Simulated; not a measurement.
# Ge2Rh4O8, revPBE: a self-consistent calculation at fixed positions

Program: an electronic-structure code (development build), plane waves with its own PAW datasets. The cell is a known structure type with other elements put in, at an estimated volume. It was generated, and needn't be a real material.

## Input

Lengths are in Å, energies in eV and positions fractional. Keys for the starting density, mixing and convergence are left out.

```yaml
crystal:
  lattice:
    - [0.0, 4.236966, 4.236966]
    - [4.236966, 0.0, 4.236966]
    - [4.236966, 4.236966, 0.0]
  atoms:
    - { symbol: Ge, position: [0.125, 0.125, 0.125] }
    - { symbol: Ge, position: [0.875, 0.875, 0.875] }
    - { symbol: Rh, position: [0.5, 0.5, 0.5] }
    - { symbol: Rh, position: [0.0, 0.5, 0.5] }
    - { symbol: Rh, position: [0.5, 0.5, 0.0] }
    - { symbol: Rh, position: [0.5, 0.0, 0.5] }
    - { symbol: O, position: [0.2466, 0.2466, 0.2466] }
    - { symbol: O, position: [0.2398, 0.7534, 0.7534] }
    - { symbol: O, position: [0.2466, 0.2466, 0.7602] }
    - { symbol: O, position: [0.7534, 0.2398, 0.7534] }
    - { symbol: O, position: [0.7602, 0.2466, 0.2466] }
    - { symbol: O, position: [0.7534, 0.7534, 0.7534] }
    - { symbol: O, position: [0.2466, 0.7602, 0.2466] }
    - { symbol: O, position: [0.7534, 0.7534, 0.2398] }
kpoints:
  mp_grid: { grid: [4, 4, 4], shift: [0.0, 0.0, 0.0] }
magnetization:
  spin_polarized: false
scf:
  occupations: { method: fermi_dirac, width: 0.0176 }
  lower_state_search: "off"
hamiltonian:
  pseudopotentials: { kind: paw }
  xc: revpbe
basis:
  ecutwfc: 420
```

## Result

- Free energy: -38768.1585 eV per cell, -2769.1542 eV per atom (its zero depends on the PAW datasets)
- Energy extrapolated to zero smearing: -38768.1526 eV per cell
- Valence electrons: 144
- k-points at the start of the run: 8
- Spin: not polarised

Electrons near each atom are the smooth valence density's integral over a sphere (radii in Å: Ge 1.40, Rh 1.40, O 0.95). The spheres may overlap, only waves up to 11 Å⁻¹ are summed, and the values aren't ionic charges.

| Atom | Electrons |
|---|---|
| Ge 1 | 14.73 |
| Ge 2 | 14.73 |
| Rh 3 | 16.32 |
| Rh 4 | 16.32 |
| Rh 5 | 16.32 |
| Rh 6 | 16.32 |
| O 7 | 5.72 |
| O 8 | 5.72 |
| O 9 | 5.72 |
| O 10 | 5.72 |
| O 11 | 5.72 |
| O 12 | 5.72 |
| O 13 | 5.72 |
| O 14 | 5.72 |

Long-wave Fourier components of the smooth valence density, as its integral over the cell times exp(-iG·r), in electrons:

| h k l | d, Å | Re | Im |
|---|---|---|---|
| 0 0 1 | 4.892 | -10.2 | 0.00 |
| 0 1 0 | 4.892 | -10.2 | 0.00 |
| 1 0 0 | 4.892 | -10.2 | 0.00 |
| 1 1 1 | 4.892 | 10.2 | 0.00 |
| 0 1 -1 | 2.996 | 19.1 | 0.00 |
| 1 0 -1 | 2.996 | 19.1 | 0.00 |
| 1 1 2 | 2.996 | -19.1 | 0.00 |
| 1 2 1 | 2.996 | -19.1 | 0.00 |
| 1 -1 0 | 2.996 | 19.1 | 0.00 |
| 2 1 1 | 2.996 | -19.1 | 0.00 |
| 0 1 2 | 2.555 | -31.0 | 0.00 |
| 0 2 1 | 2.555 | -31.0 | 0.00 |
| 1 0 2 | 2.555 | -31.0 | 0.00 |
| 1 1 -1 | 2.555 | 31.0 | 0.00 |

This state isn't known to be the ground state.
